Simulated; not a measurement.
# Ba3P6Mn6SnVFe2, r2SCAN: a self-consistent calculation at fixed positions

Program: an electronic-structure code (development build), plane waves with its own PAW datasets. The cell is a stack of two films. It was generated, and needn't be a real material.

## Input

Lengths are in Å, energies in eV and positions fractional. Keys for the starting density, mixing and convergence are left out.

```yaml
crystal:
  lattice:
    - [6.464601, 0.213483, -0.239836]
    - [0.696712, 3.996368, -0.053912]
    - [-0.550274, -0.122385, 15.152322]
  atoms:
    - { symbol: Ba, position: [0.149867, 0.184287, 0.1323] }
    - { symbol: Ba, position: [0.323042, 0.097479, 0.400148] }
    - { symbol: Ba, position: [0.509232, 0.016355, 0.67148] }
    - { symbol: P, position: [0.512234, 0.52584, 0.234865] }
    - { symbol: P, position: [0.676717, 0.417633, 0.497724] }
    - { symbol: P, position: [0.853723, 0.327139, 0.764544] }
    - { symbol: P, position: [0.796939, 0.886125, 0.040409] }
    - { symbol: P, position: [0.969276, 0.787371, 0.314228] }
    - { symbol: P, position: [0.14648, 0.680178, 0.574175] }
    - { symbol: Mn, position: [0.688119, 0.936684, 0.200777] }
    - { symbol: Mn, position: [0.866887, 0.865546, 0.470539] }
    - { symbol: Mn, position: [0.045719, 0.739282, 0.735473] }
    - { symbol: Mn, position: [0.601743, 0.46115, 0.062572] }
    - { symbol: Mn, position: [0.787499, 0.403429, 0.33832] }
    - { symbol: Mn, position: [0.949629, 0.287668, 0.603233] }
    - { symbol: Sn, position: [0.83402, 0.367785, 0.903717] }
    - { symbol: V, position: [0.330001, 0.352822, 0.89966] }
    - { symbol: Fe, position: [0.077652, 0.85632, 0.899281] }
    - { symbol: Fe, position: [0.585781, 0.885261, 0.900244] }
kpoints:
  mp_grid: { grid: [3, 5, 2], shift: [0.0, 0.5, 0.5] }
magnetization:
  spin_polarized: false
scf:
  occupations: { method: fermi_dirac }
  lower_state_search: "off"
hamiltonian:
  pseudopotentials: { kind: paw }
  xc: r2scan
basis:
  ecutwfc: 500
```

## Result

- Free energy: -63793.5857 eV per cell, -3357.5571 eV per atom (its zero depends on the PAW datasets)
- Energy extrapolated to zero smearing: -63793.1331 eV per cell
- Valence electrons: 209
- k-points at the start of the run: 15
- Spin: not polarised

Electrons near each atom are the smooth valence density's integral over a sphere (radii in Å: Ba 1.40, P 1.39, Mn 1.40, Sn 1.40, V 1.40, Fe 1.40). The spheres may overlap, only waves up to 11 Å⁻¹ are summed, and the values aren't ionic charges.

| Atom | Electrons |
|---|---|
| Ba 1 | 7.37 |
| Ba 2 | 7.39 |
| Ba 3 | 7.38 |
| P 4 | 4.70 |
| P 5 | 4.70 |
| P 6 | 4.98 |
| P 7 | 4.64 |
| P 8 | 4.75 |
| P 9 | 4.65 |
| Mn 10 | 14.52 |
| Mn 11 | 14.61 |
| Mn 12 | 14.40 |
| Mn 13 | 14.32 |
| Mn 14 | 14.70 |
| Mn 15 | 14.61 |
| Sn 16 | 12.85 |
| V 17 | 11.96 |
| Fe 18 | 15.75 |
| Fe 19 | 15.79 |

Long-wave Fourier components of the smooth valence density, as its integral over the cell times exp(-iG·r), in electrons:

| h k l | d, Å | Re | Im |
|---|---|---|---|
| 0 0 1 | 15.120 | 18.5 | 14.7 |
| 0 0 2 | 7.560 | 9.16 | 25.9 |
| 1 0 0 | 6.321 | 21.0 | 41.8 |
| 1 0 -1 | 5.981 | -45.7 | -25.3 |
| 1 0 1 | 5.693 | -4.05 | 17.9 |
| 0 0 3 | 5.040 | -7.16 | 26.8 |
| 1 0 -2 | 5.024 | -2.59 | 1.13 |
| 1 0 2 | 4.691 | -3.85 | 6.58 |
| 1 0 -3 | 4.081 | 2.08 | 0.40 |
| 0 1 0 | 3.971 | 5.59 | 3.48 |
| 0 1 -1 | 3.853 | 5.10 | 1.84 |
| 0 1 1 | 3.829 | -10.8 | 5.72 |
| 1 0 3 | 3.814 | -2.82 | 1.02 |
| 0 0 4 | 3.780 | -31.9 | 23.8 |

This state isn't known to be the ground state.
